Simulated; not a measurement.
# Pb3Tb, PBE: a self-consistent calculation at fixed positions

Program: an electronic-structure code (development build), plane waves with its own PAW datasets. The cell is a known structure type with other elements put in, at an estimated volume. It was generated, and needn't be a real material.

## Input

Lengths are in Å, energies in eV and positions fractional. Keys for the starting density, mixing and convergence are left out.

```yaml
crystal:
  lattice:
    - [4.786506, 0.0, 0.0]
    - [0.0, 4.786506, 0.0]
    - [0.0, 0.0, 4.786506]
  atoms:
    - { symbol: Pb, position: [0.0, 0.5, 0.5] }
    - { symbol: Pb, position: [0.5, 0.0, 0.5] }
    - { symbol: Pb, position: [0.5, 0.5, 0.0] }
    - { symbol: Tb, position: [0.0, 0.0, 0.0] }
kpoints:
  mp_grid: { grid: [4, 4, 4], shift: [0.5, 0.5, 0.5] }
magnetization:
  spin_polarized: false
scf:
  occupations: { method: cold, width: 0.0977 }
  lower_state_search: "off"
hamiltonian:
  pseudopotentials: { kind: paw }
  xc: pbe
basis:
  ecutwfc: 420
```

## Result

- Free energy: -45658.9417 eV per cell, -11414.7354 eV per atom (its zero depends on the PAW datasets)
- Energy extrapolated to zero smearing: -45658.9213 eV per cell
- Valence electrons: 61
- k-points at the start of the run: 4
- Spin: not polarised

Electrons near each atom are the smooth valence density's integral over a sphere (radii in Å: Pb 1.40, Tb 1.40). The spheres may overlap, only waves up to 11 Å⁻¹ are summed, and the values aren't ionic charges.

| Atom | Electrons |
|---|---|
| Pb 1 | 12.08 |
| Pb 2 | 12.08 |
| Pb 3 | 12.08 |
| Tb 4 | 16.88 |

Long-wave Fourier components of the smooth valence density, as its integral over the cell times exp(-iG·r), in electrons:

| h k l | d, Å | Re | Im |
|---|---|---|---|
| 0 0 1 | 4.787 | 4.53 | 0.00 |
| 0 1 0 | 4.787 | 4.53 | 0.00 |
| 1 0 0 | 4.787 | 4.53 | 0.00 |
| 0 1 1 | 3.385 | 4.21 | 0.00 |
| 0 1 -1 | 3.385 | 4.21 | 0.00 |
| 1 0 1 | 3.385 | 4.21 | 0.00 |
| 1 0 -1 | 3.385 | 4.21 | 0.00 |
| 1 1 0 | 3.385 | 4.21 | 0.00 |
| 1 -1 0 | 3.385 | 4.21 | 0.00 |
| 1 1 1 | 2.764 | 31.3 | 0.00 |
| 1 1 -1 | 2.764 | 31.3 | 0.00 |
| 1 -1 1 | 2.764 | 31.3 | 0.00 |
| 1 -1 -1 | 2.764 | 31.3 | 0.00 |
| 0 0 2 | 2.393 | 26.5 | 0.00 |

A later search on this cell and these settings reached a state 20 meV per atom lower, so the state above isn't the ground state.
